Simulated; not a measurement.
# Ga4Ce2, r2SCAN: a self-consistent calculation at fixed positions

Program: an electronic-structure code (development build), plane waves with its own PAW datasets. The cell is a known structure type with other elements put in, then strained and with its atoms displaced. It was generated, and needn't be a real material.

## Input

Lengths are in Å, energies in eV and positions fractional. Keys for the starting density, mixing and convergence are left out.

```yaml
crystal:
  lattice:
    - [4.018256, -0.005919, -0.006618]
    - [-0.005919, 4.004765, 0.006569]
    - [-0.013354, 0.013254, 8.11237]
  atoms:
    - { symbol: Ga, position: [0.008664, 0.008702, 0.999336] }
    - { symbol: Ga, position: [0.511541, 0.510391, 0.002231] }
    - { symbol: Ga, position: [0.48654, 0.970312, 0.619196] }
    - { symbol: Ga, position: [0.014205, 0.519103, 0.382002] }
    - { symbol: Ce, position: [0.482626, 0.002305, 0.259346] }
    - { symbol: Ce, position: [0.996018, 0.502198, 0.744984] }
kpoints:
  mp_grid: { grid: [5, 5, 3], shift: [0.0, 0.5, 0.5] }
magnetization:
  spin_polarized: false
scf:
  occupations: { method: fermi_dirac }
  lower_state_search: standard
hamiltonian:
  pseudopotentials: { kind: paw }
  xc: r2scan
basis:
  ecutwfc: 500
```

## Result

- Free energy: -28340.6408 eV per cell, -4723.4401 eV per atom (its zero depends on the PAW datasets)
- Energy extrapolated to zero smearing: -28340.4662 eV per cell
- Valence electrons: 76
- k-points at the start of the run: 38
- Spin: not polarised

Electrons near each atom are the smooth valence density's integral over a sphere (radii in Å: Ga 1.40, Ce 1.40). The spheres may overlap, only waves up to 11 Å⁻¹ are summed, and the values aren't ionic charges.

| Atom | Electrons |
|---|---|
| Ga 1 | 12.12 |
| Ga 2 | 12.12 |
| Ga 3 | 11.97 |
| Ga 4 | 11.98 |
| Ce 5 | 9.44 |
| Ce 6 | 9.44 |

Long-wave Fourier components of the smooth valence density, as its integral over the cell times exp(-iG·r), in electrons:

| h k l | d, Å | Re | Im |
|---|---|---|---|
| 0 0 1 | 8.112 | 5.58 | -0.04 |
| 0 0 2 | 4.056 | 8.97 | 0.16 |
| 1 0 0 | 4.018 | 0.05 | -2.21 |
| 0 1 0 | 4.005 | -0.10 | 3.32 |
| 1 0 -1 | 3.605 | 0.96 | 2.94 |
| 1 0 1 | 3.596 | -0.71 | 0.02 |
| 0 1 1 | 3.596 | -0.65 | -0.44 |
| 0 1 -1 | 3.586 | 0.58 | -3.85 |
| 1 0 -2 | 2.859 | 0.00 | -16.7 |
| 0 1 2 | 2.854 | 0.52 | -16.0 |
| 1 0 2 | 2.850 | 0.20 | 17.5 |
| 0 1 -2 | 2.845 | -0.73 | 16.5 |
| 1 -1 0 | 2.841 | -7.88 | -0.09 |
| 1 1 0 | 2.832 | -7.51 | -3.14 |

This state isn't known to be the ground state.
